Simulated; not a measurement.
# Cu4Gd2Ag2, a composed functional: a self-consistent calculation at fixed positions

Program: an electronic-structure code (development build), plane waves with its own PAW datasets. The cell is a known structure type with other elements put in, at an estimated volume. It was generated, and needn't be a real material.

## Input

Lengths are in Å, energies in eV and positions fractional. Keys for the starting density, mixing and convergence are left out.

```yaml
crystal:
  lattice:
    - [0.0, 7.207529, 0.0]
    - [7.207529, 0.0, 0.0]
    - [3.603765, 3.603765, -5.601357]
  atoms:
    - { symbol: Cu, position: [0.77, 0.77, 0.46] }
    - { symbol: Cu, position: [0.52, 0.02, 0.96] }
    - { symbol: Gd, position: [0.0, 0.0, 0.0] }
    - { symbol: Gd, position: [0.75, 0.25, 0.5] }
    - { symbol: Ag, position: [0.54, 0.54, 0.92] }
    - { symbol: Ag, position: [0.29, 0.79, 0.42] }
    - { symbol: Cu, position: [0.23, 0.23, 0.54] }
    - { symbol: Cu, position: [0.98, 0.48, 0.04] }
kpoints:
  mp_grid: { grid: [3, 3, 3], shift: [0.0, 0.0, 0.0] }
magnetization:
  spin_polarized: false
scf:
  occupations: { method: gaussian, width: 0.0124 }
  lower_state_search: "off"
hamiltonian:
  pseudopotentials: { kind: paw }
  xc: { exchange: { slater: 0.83, rpbe: 0.17 }, correlation: pbesol }
basis:
  ecutwfc: 420
```

## Result

- Free energy: -59283.2691 eV per cell, -7410.4086 eV per atom (its zero depends on the PAW datasets)
- Energy extrapolated to zero smearing: -59283.2482 eV per cell
- Valence electrons: 150
- k-points at the start of the run: 6
- Spin: not polarised

Electrons near each atom are the smooth valence density's integral over a sphere (radii in Å: Cu 1.40, Gd 1.40, Ag 1.40). The spheres may overlap, only waves up to 11 Å⁻¹ are summed, and the values aren't ionic charges.

| Atom | Electrons |
|---|---|
| Cu 1 | 18.24 |
| Cu 2 | 18.24 |
| Gd 3 | 15.83 |
| Gd 4 | 15.83 |
| Ag 5 | 17.81 |
| Ag 6 | 17.81 |
| Cu 7 | 18.15 |
| Cu 8 | 18.15 |

Long-wave Fourier components of the smooth valence density, as its integral over the cell times exp(-iG·r), in electrons:

| h k l | d, Å | Re | Im |
|---|---|---|---|
| 0 1 0 | 6.061 | 7.38 | 1.14 |
| 1 0 0 | 6.061 | -1.14 | 7.38 |
| 0 1 1 | 6.061 | 7.38 | -1.14 |
| 1 0 1 | 6.061 | -1.14 | -7.38 |
| 1 1 0 | 3.770 | -11.5 | -14.1 |
| 1 -1 1 | 3.770 | -11.5 | 14.1 |
| 1 -1 -1 | 3.770 | -11.5 | -14.1 |
| 1 1 2 | 3.770 | -11.5 | 14.1 |
| 0 2 1 | 3.604 | 115 | 0.00 |
| 2 0 1 | 3.604 | 115 | 0.00 |
| 0 1 -1 | 3.316 | -19.1 | -0.60 |
| 1 0 -1 | 3.316 | -0.60 | 19.1 |
| 0 1 2 | 3.316 | -19.1 | 0.60 |
| 1 0 2 | 3.316 | -0.60 | -19.1 |

This state isn't known to be the ground state.
